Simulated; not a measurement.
# Sr4Br8, r2SCAN: a self-consistent calculation at fixed positions

Program: an electronic-structure code (development build), plane waves with its own PAW datasets. The cell is a known structure type with other elements put in, at an estimated volume. It was generated, and needn't be a real material.

## Input

Lengths are in Å, energies in eV and positions fractional. Keys for the starting density, mixing and convergence are left out.

```yaml
crystal:
  lattice:
    - [11.35185, 0.0, 0.0]
    - [0.0, 4.530427, 0.0]
    - [0.0, 0.0, 7.720142]
  atoms:
    - { symbol: Sr, position: [0.17, 0.25, 0.13] }
    - { symbol: Sr, position: [0.33, 0.75, 0.63] }
    - { symbol: Sr, position: [0.67, 0.25, 0.37] }
    - { symbol: Sr, position: [0.83, 0.75, 0.87] }
    - { symbol: Br, position: [0.392, 0.25, 0.377] }
    - { symbol: Br, position: [0.108, 0.75, 0.877] }
    - { symbol: Br, position: [0.892, 0.25, 0.123] }
    - { symbol: Br, position: [0.608, 0.75, 0.623] }
    - { symbol: Br, position: [0.38, 0.25, 0.883] }
    - { symbol: Br, position: [0.12, 0.75, 0.383] }
    - { symbol: Br, position: [0.88, 0.25, 0.617] }
    - { symbol: Br, position: [0.62, 0.75, 0.117] }
kpoints:
  mp_grid: { grid: [2, 4, 3], shift: [0.5, 0.5, 0.5] }
magnetization:
  spin_polarized: false
scf:
  occupations: { method: fermi_dirac }
  lower_state_search: "off"
hamiltonian:
  pseudopotentials: { kind: paw }
  xc: r2scan
basis:
  ecutwfc: 500
```

## Result

- Free energy: -36592.2626 eV per cell, -3049.3552 eV per atom (its zero depends on the PAW datasets)
- Energy extrapolated to zero smearing: -36592.2626 eV per cell
- Valence electrons: 96
- k-points at the start of the run: 4
- Spin: not polarised

Electrons near each atom are the smooth valence density's integral over a sphere (radii in Å: Sr 1.40, Br 1.40). The spheres may overlap, only waves up to 11 Å⁻¹ are summed, and the values aren't ionic charges.

| Atom | Electrons |
|---|---|
| Sr 1 | 7.99 |
| Sr 2 | 7.99 |
| Sr 3 | 7.99 |
| Sr 4 | 7.99 |
| Br 5 | 6.17 |
| Br 6 | 6.17 |
| Br 7 | 6.17 |
| Br 8 | 6.17 |
| Br 9 | 6.15 |
| Br 10 | 6.15 |
| Br 11 | 6.15 |
| Br 12 | 6.15 |

Long-wave Fourier components of the smooth valence density, as its integral over the cell times exp(-iG·r), in electrons:

| h k l | d, Å | Re | Im |
|---|---|---|---|
| 1 0 1 | 6.384 | 10.7 | 0.00 |
| 1 0 -1 | 6.384 | 10.7 | 0.00 |
| 2 0 0 | 5.676 | -9.90 | 0.00 |
| 2 0 1 | 4.573 | -16.3 | 0.00 |
| 2 0 -1 | 4.573 | 16.3 | 0.00 |
| 0 1 1 | 3.907 | -17.7 | 0.00 |
| 0 1 -1 | 3.907 | 17.7 | 0.00 |
| 0 0 2 | 3.860 | 0.65 | 0.00 |
| 1 1 1 | 3.695 | -14.6 | 0.00 |
| 1 1 -1 | 3.695 | -14.6 | 0.00 |
| 1 -1 1 | 3.695 | 14.6 | 0.00 |
| 1 -1 -1 | 3.695 | 14.6 | 0.00 |
| 1 0 2 | 3.655 | 1.07 | 0.00 |
| 1 0 -2 | 3.655 | -1.07 | 0.00 |

This state isn't known to be the ground state.
